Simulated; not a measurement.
# TbMg, r2SCAN: a self-consistent calculation at fixed positions

Program: an electronic-structure code (development build), plane waves with its own PAW datasets. The cell is a slab in vacuum. It was generated, and needn't be a real material.

## Input

Lengths are in Å, energies in eV and positions fractional. Keys for the starting density, mixing and convergence are left out.

```yaml
crystal:
  lattice:
    - [3.737823, 0.0, 0.0]
    - [-0.037525, -3.662147, 0.0]
    - [0.0, 0.0, 13.44346]
  atoms:
    - { symbol: Tb, position: [0.439198, 0.518171, 0.198825] }
    - { symbol: Mg, position: [0.961073, 0.001959, 0.070866] }
kpoints:
  mp_grid: { grid: [5, 5, 1], shift: [0.0, 0.0, 0.0] }
magnetization:
  spin_polarized: false
scf:
  occupations: { method: gaussian, width: 0.0197 }
  lower_state_search: standard
hamiltonian:
  pseudopotentials: { kind: paw }
  xc: r2scan
basis:
  ecutwfc: 500
```

## Result

- Free energy: -11876.1021 eV per cell, -5938.0510 eV per atom (its zero depends on the PAW datasets)
- Energy extrapolated to zero smearing: -11876.1011 eV per cell
- Valence electrons: 29
- k-points at the start of the run: 13
- Spin: not polarised

Electrons near each atom are the smooth valence density's integral over a sphere (radii in Å: Tb 1.40, Mg 1.40). The spheres may overlap, only waves up to 11 Å⁻¹ are summed, and the values aren't ionic charges.

| Atom | Electrons |
|---|---|
| Tb 1 | 16.77 |
| Mg 2 | 8.88 |

Long-wave Fourier components of the smooth valence density, as its integral over the cell times exp(-iG·r), in electrons:

| h k l | d, Å | Re | Im |
|---|---|---|---|
| 0 0 1 | 13.444 | 14.7 | -21.6 |
| 0 0 2 | 6.722 | -7.69 | -17.3 |
| 0 0 3 | 4.481 | -10.4 | 0.23 |
| 1 0 0 | 3.738 | -4.80 | -3.07 |
| 0 1 0 | 3.662 | -5.33 | 1.39 |
| 1 0 1 | 3.601 | -1.03 | 8.24 |
| 1 0 -1 | 3.601 | 6.51 | -8.07 |
| 0 1 1 | 3.533 | 4.01 | 9.12 |
| 0 1 -1 | 3.533 | 1.33 | -8.34 |
| 0 0 4 | 3.361 | 1.86 | 4.87 |
| 1 0 2 | 3.267 | 12.0 | 6.05 |
| 1 0 -2 | 3.267 | 14.8 | 3.41 |
| 0 1 2 | 3.216 | 14.8 | 0.44 |
| 0 1 -2 | 3.216 | 13.3 | -2.74 |

This state isn't known to be the ground state.
